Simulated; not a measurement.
# Co2ScSn, HSE06: a self-consistent calculation at fixed positions

Program: an electronic-structure code (development build), plane waves with its own PAW datasets. The cell is strained, with displaced atoms. It was generated, and needn't be a real material.

## Input

Lengths are in Å, energies in eV and positions fractional. Keys for the starting density, mixing and convergence are left out.

```yaml
crystal:
  lattice:
    - [-0.037764, 3.173769, 3.164891]
    - [3.073838, 0.02919, 3.097938]
    - [3.127275, 3.160252, -0.024247]
  atoms:
    - { symbol: Co, position: [0.183425, 0.28095, 0.310203], spin: 3.0 }
    - { symbol: Co, position: [0.77267, 0.826847, 0.677632], spin: 3.0 }
    - { symbol: Sc, position: [0.466944, 0.551431, 0.566489] }
    - { symbol: Sn, position: [0.013359, 0.996977, 0.999473] }
kpoints:
  mp_grid: { grid: [5, 5, 5], shift: [0, 0, 0] }
magnetization:
  spin_polarized: true
scf:
  occupations: { method: methfessel_paxton, width: 0.0151 }
hamiltonian:
  pseudopotentials: { kind: paw }
  xc: hse06
basis:
  ecutwfc: 420
```

## Result

- Free energy: -18413.4703 eV per cell, -4603.3676 eV per atom (its zero depends on the PAW datasets)
- Energy extrapolated to zero smearing: -18413.4703 eV per cell
- Valence electrons: 59
- k-points at the start of the run: 63
- Spin: collinear
- Total spin moment of the cell: about 2.5 μB

Electrons near each atom are the smooth valence density's integral over a sphere (radii in Å: Co 1.39, Sc 1.40, Sn 1.40). The spheres may overlap, only waves up to 11 Å⁻¹ are summed, and the values aren't ionic charges. The spin moments are the program's own, from other spheres that don't overlap.

| Atom | Electrons | Spin moment, μB |
|---|---|---|
| Co 1 | 16.74 | 1.63 |
| Co 2 | 16.76 | 1.60 |
| Sc 3 | 9.85 | -0.29 |
| Sn 4 | 12.61 | 0.00 |

Long-wave Fourier components of the smooth valence density, as the integral over the cell of the density times exp(-iG·r), in electrons:

| h k l | d, Å | Re | Im |
|---|---|---|---|
| 1 0 0 | 3.669 | 9.91 | -1.27 |
| 0 0 1 | 3.649 | -8.46 | 2.62 |
| 1 1 1 | 3.610 | 2.95 | 3.19 |
| 0 1 0 | 3.566 | 6.22 | 1.18 |
| 1 0 1 | 3.152 | -10.3 | -6.60 |
| 1 1 0 | 3.142 | -8.02 | 3.40 |
| 0 1 1 | 3.118 | -10.5 | 3.12 |
| 1 0 -1 | 2.247 | 25.8 | 3.79 |
| 2 1 1 | 2.241 | 30.5 | -2.83 |
| 1 1 2 | 2.223 | 27.7 | -6.50 |
| 1 -1 0 | 2.211 | 28.1 | 11.2 |
| 0 1 -1 | 2.210 | 26.8 | -5.98 |
| 1 2 1 | 2.182 | 26.6 | -13.4 |
| 2 1 0 | 1.916 | -10.8 | -0.32 |

This state isn't known to be the ground state.
